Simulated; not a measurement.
# IrMn3N, r2SCAN: a self-consistent calculation at fixed positions

Program: an electronic-structure code (development build), plane waves with its own PAW datasets. The cell matches entry 1009040 of the Crystallography Open Database, at 1.042 times its volume per atom.

## Input

Lengths are in Å, energies in eV and positions fractional. Keys for the starting density, mixing and convergence are left out.

```yaml
crystal:
  lattice:
    - [3.966729, 0.0, 0.0]
    - [0.0, 3.966729, 0.0]
    - [0.0, 0.0, 3.966729]
  atoms:
    - { symbol: Ir, position: [0.0, 0.0, 0.0] }
    - { symbol: Mn, position: [0.0, 0.5, 0.5] }
    - { symbol: Mn, position: [0.5, 0.0, 0.5] }
    - { symbol: Mn, position: [0.5, 0.5, 0.0] }
    - { symbol: "N", position: [0.5, 0.5, 0.5] }
kpoints:
  mp_grid: { grid: [5, 5, 5], shift: [0.0, 0.0, 0.0] }
magnetization:
  spin_polarized: false
scf:
  occupations: { method: fermi_dirac }
  lower_state_search: "off"
hamiltonian:
  pseudopotentials: { kind: paw }
  xc: r2scan
basis:
  ecutwfc: 500
```

## Result

- Free energy: -24043.5534 eV per cell, -4808.7107 eV per atom (its zero depends on the PAW datasets)
- Energy extrapolated to zero smearing: -24043.4175 eV per cell
- Valence electrons: 67
- k-points at the start of the run: 10
- Spin: not polarised

Electrons near each atom are the smooth valence density's integral over a sphere (radii in Å: Ir 1.40, Mn 1.40, N 1.02). The spheres may overlap, only waves up to 11 Å⁻¹ are summed, and the values aren't ionic charges.

| Atom | Electrons |
|---|---|
| Ir 1 | 15.82 |
| Mn 2 | 14.81 |
| Mn 3 | 14.81 |
| Mn 4 | 14.81 |
| N 5 | 5.09 |

Long-wave Fourier components of the smooth valence density, as its integral over the cell times exp(-iG·r), in electrons:

| h k l | d, Å | Re | Im |
|---|---|---|---|
| 0 0 1 | 3.967 | -3.46 | 0.00 |
| 0 1 0 | 3.967 | -3.46 | 0.00 |
| 1 0 0 | 3.967 | -3.46 | 0.00 |
| 0 1 1 | 2.805 | 2.42 | 0.00 |
| 0 1 -1 | 2.805 | 2.42 | 0.00 |
| 1 0 1 | 2.805 | 2.42 | 0.00 |
| 1 0 -1 | 2.805 | 2.42 | 0.00 |
| 1 1 0 | 2.805 | 2.42 | 0.00 |
| 1 -1 0 | 2.805 | 2.42 | 0.00 |
| 1 1 1 | 2.290 | 29.9 | 0.00 |
| 1 1 -1 | 2.290 | 29.9 | 0.00 |
| 1 -1 1 | 2.290 | 29.9 | 0.00 |
| 1 -1 -1 | 2.290 | 29.9 | 0.00 |
| 0 0 2 | 1.983 | 29.8 | 0.00 |

This state isn't known to be the ground state.
